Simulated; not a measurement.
# NiO2F2, PBE +U: a self-consistent calculation at fixed positions

Program: an electronic-structure code (development build), plane waves with its own PAW datasets. The cell is a known structure type with other elements put in, then strained and with its atoms displaced. It was generated, and needn't be a real material.

## Input

Lengths are in Å, energies in eV and positions fractional. Keys for the starting density, mixing and convergence are left out.

```yaml
crystal:
  lattice:
    - [3.745049, 0.036846, 0.010001]
    - [-1.840615, 3.319262, -0.064533]
    - [-1.84945, 1.008649, 4.697039]
  atoms:
    - { symbol: Ni, position: [0.984952, 0.006676, 0.993943] }
    - { symbol: O, position: [0.124696, 0.884695, 0.361773] }
    - { symbol: O, position: [0.877622, 0.131096, 0.627398] }
    - { symbol: F, position: [0.285219, 0.704577, 0.88305] }
    - { symbol: F, position: [0.705069, 0.284381, 0.11755] }
kpoints:
  mp_grid: { grid: [6, 6, 4], shift: [0.5, 0.5, 0.5] }
magnetization:
  spin_polarized: false
scf:
  occupations: { method: fermi_dirac }
  lower_state_search: "off"
hamiltonian:
  pseudopotentials: { kind: paw }
  xc: pbe
  hubbard:
    projectors: atomic
    sites: [{ species: Ni, l: d, u: 1.99, j: 0.41 }]
basis:
  ecutwfc: 420
```

## Result

- Free energy: -8579.4992 eV per cell, -1715.8998 eV per atom (its zero depends on the PAW datasets)
- Energy extrapolated to zero smearing: -8579.3673 eV per cell
- Valence electrons: 44
- k-points at the start of the run: 72
- Spin: not polarised

Electrons near each atom are the smooth valence density's integral over a sphere (radii in Å: Ni 1.38, O 0.95, F 0.96). The spheres may overlap, only waves up to 11 Å⁻¹ are summed, and the values aren't ionic charges.

| Atom | Electrons |
|---|---|
| Ni 1 | 18.20 |
| O 2 | 5.28 |
| O 3 | 5.29 |
| F 4 | 6.56 |
| F 5 | 6.56 |

Eigenvalues of the Hubbard occupation matrices (for one spin):

- Ni 1 3d: 0.69 0.85 0.86 0.89 0.97

Long-wave Fourier components of the smooth valence density, as its integral over the cell times exp(-iG·r), in electrons:

| h k l | d, Å | Re | Im |
|---|---|---|---|
| 0 0 1 | 4.720 | 17.9 | 0.34 |
| 0 1 0 | 3.273 | 17.4 | -0.99 |
| 1 0 0 | 3.198 | 17.2 | 1.15 |
| 1 -1 -1 | 3.142 | 16.3 | 1.40 |
| 1 0 -1 | 3.000 | 4.62 | 0.45 |
| 0 1 1 | 2.976 | 4.63 | -0.35 |
| 1 -1 0 | 2.970 | 3.88 | 1.87 |
| 0 1 -1 | 2.472 | 9.22 | -0.20 |
| 1 0 1 | 2.396 | 9.02 | 1.50 |
| 1 -1 -2 | 2.363 | 8.40 | 0.88 |
| 0 0 2 | 2.360 | 11.9 | 0.83 |
| 1 0 -2 | 2.161 | -2.20 | 0.28 |
| 1 -1 1 | 2.156 | -2.15 | 1.60 |
| 0 1 2 | 2.121 | -2.11 | 0.02 |

This state isn't known to be the ground state.
